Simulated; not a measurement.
# CaF6Pd, B3LYP: a self-consistent calculation at fixed positions

Program: an electronic-structure code (development build), plane waves with its own PAW datasets. The cell is strained, with displaced atoms. It was generated, and needn't be a real material.

## Input

Lengths are in Å, energies in eV and positions fractional. Keys for the starting density, mixing and convergence are left out.

```yaml
crystal:
  lattice:
    - [2.668001, 4.581546, 0.003824]
    - [-2.628506, 4.558743, -0.022492]
    - [-2.617012, 1.501877, 4.961562]
  atoms:
    - { symbol: Ca, position: [0.500727, 0.980568, 0.501515] }
    - { symbol: F, position: [0.2354, 0.817447, 0.822405] }
    - { symbol: F, position: [0.885724, 0.492426, 0.776959] }
    - { symbol: F, position: [0.70651, 0.037154, 0.866306] }
    - { symbol: F, position: [0.753388, 0.145513, 0.234325] }
    - { symbol: F, position: [0.092479, 0.5677, 0.181467] }
    - { symbol: F, position: [0.379214, 0.867045, 0.229375] }
    - { symbol: Pd, position: [0.984465, 0.001098, 0.990798] }
kpoints:
  mp_grid: { grid: [3, 3, 2], shift: [0, 0, 0] }
magnetization:
  spin_polarized: false
scf:
  occupations: { method: fermi_dirac }
hamiltonian:
  pseudopotentials: { kind: paw }
  xc: b3lyp
basis:
  ecutwfc: 420
```

## Result

The hybrid ran on the mesh above. Its free energy and density were then corrected to a 4×5×4 mesh, by adding the change that a BLYP run showed between the two meshes.

- Free energy: -13671.5024 eV per cell, -1708.9378 eV per atom (its zero depends on the PAW datasets)
- Valence electrons: 70
- k-points at the start of the run: 10
- Spin: not polarised

Electrons near each atom are the smooth valence density's integral over a sphere (radii in Å: Ca 1.40, F 0.96, Pd 1.40). The spheres may overlap, only waves up to 11 Å⁻¹ are summed, and the values aren't ionic charges.

| Atom | Electrons |
|---|---|
| Ca 1 | 8.56 |
| F 2 | 6.78 |
| F 3 | 6.72 |
| F 4 | 7.21 |
| F 5 | 6.71 |
| F 6 | 6.79 |
| F 7 | 6.74 |
| Pd 8 | 19.50 |

Long-wave Fourier components of the smooth valence density, as its integral over the cell times exp(-iG·r), in electrons:

| h k l | d, Å | Re | Im |
|---|---|---|---|
| 0 0 1 | 4.978 | 19.5 | -0.98 |
| 1 0 0 | 4.404 | 11.2 | 3.85 |
| 1 1 0 | 4.375 | 9.82 | 2.92 |
| 0 1 1 | 4.353 | 7.74 | 0.29 |
| 0 1 0 | 3.913 | 24.4 | 6.88 |
| 1 0 -1 | 3.905 | 25.4 | -2.46 |
| 1 1 1 | 3.891 | 24.1 | 5.36 |
| 1 0 1 | 2.908 | 14.0 | 5.28 |
| 1 1 -1 | 2.897 | 13.8 | 6.02 |
| 0 1 2 | 2.875 | 15.1 | 5.25 |
| 2 1 0 | 2.651 | 2.14 | 3.75 |
| 1 -1 -1 | 2.648 | 1.47 | -1.92 |
| 1 2 1 | 2.631 | -0.88 | 3.47 |
| 0 1 -1 | 2.512 | 8.25 | 2.48 |

This state isn't known to be the ground state.
